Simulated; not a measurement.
# F4K2Au, r2SCAN: a self-consistent calculation at fixed positions

Program: an electronic-structure code (development build), plane waves with its own PAW datasets. The cell is a known structure type with other elements put in, at an estimated volume. It was generated, and needn't be a real material.

## Input

Lengths are in Å, energies in eV and positions fractional. Keys for the starting density, mixing and convergence are left out.

```yaml
crystal:
  lattice:
    - [0.0, 4.192567, 0.0]
    - [4.192567, 0.0, 0.0]
    - [2.096284, 2.096284, -6.434939]
  atoms:
    - { symbol: F, position: [0.0, 0.5, 0.0] }
    - { symbol: F, position: [0.5, 0.0, 0.0] }
    - { symbol: K, position: [0.3569, 0.3569, 0.2862] }
    - { symbol: K, position: [0.6431, 0.6431, 0.7138] }
    - { symbol: Au, position: [0.0, 0.0, 0.0] }
    - { symbol: F, position: [0.1523, 0.1523, 0.6954] }
    - { symbol: F, position: [0.8477, 0.8477, 0.3046] }
kpoints:
  mp_grid: { grid: [5, 5, 3], shift: [0.0, 0.0, 0.5] }
magnetization:
  spin_polarized: false
scf:
  occupations: { method: fermi_dirac }
  lower_state_search: "off"
hamiltonian:
  pseudopotentials: { kind: paw }
  xc: r2scan
basis:
  ecutwfc: 500
```

## Result

- Free energy: -19489.0804 eV per cell, -2784.1543 eV per atom (its zero depends on the PAW datasets)
- Energy extrapolated to zero smearing: -19489.0283 eV per cell
- Valence electrons: 65
- k-points at the start of the run: 24
- Spin: not polarised

Electrons near each atom are the smooth valence density's integral over a sphere (radii in Å: F 0.96, K 1.40, Au 1.40). The spheres may overlap, only waves up to 11 Å⁻¹ are summed, and the values aren't ionic charges.

| Atom | Electrons |
|---|---|
| F 1 | 6.78 |
| F 2 | 6.78 |
| K 3 | 7.84 |
| K 4 | 7.84 |
| Au 5 | 18.36 |
| F 6 | 6.77 |
| F 7 | 6.77 |

Long-wave Fourier components of the smooth valence density, as its integral over the cell times exp(-iG·r), in electrons:

| h k l | d, Å | Re | Im |
|---|---|---|---|
| 0 0 1 | 6.435 | 22.4 | 0.00 |
| 0 1 0 | 3.986 | 13.6 | 0.00 |
| 1 0 0 | 3.986 | 13.6 | 0.00 |
| 1 0 1 | 3.986 | 13.6 | 0.00 |
| 0 1 1 | 3.986 | 13.6 | 0.00 |
| 0 0 2 | 3.217 | 5.34 | 0.00 |
| 0 1 2 | 2.998 | 10.2 | 0.00 |
| 0 1 -1 | 2.998 | 10.2 | 0.00 |
| 1 0 2 | 2.998 | 10.2 | 0.00 |
| 1 0 -1 | 2.998 | 10.2 | 0.00 |
| 1 1 1 | 2.965 | 21.6 | 0.00 |
| 1 -1 0 | 2.965 | 21.6 | 0.00 |
| 1 -1 1 | 2.693 | -5.38 | 0.00 |
| 1 -1 -1 | 2.693 | -5.38 | 0.00 |

This state isn't known to be the ground state.
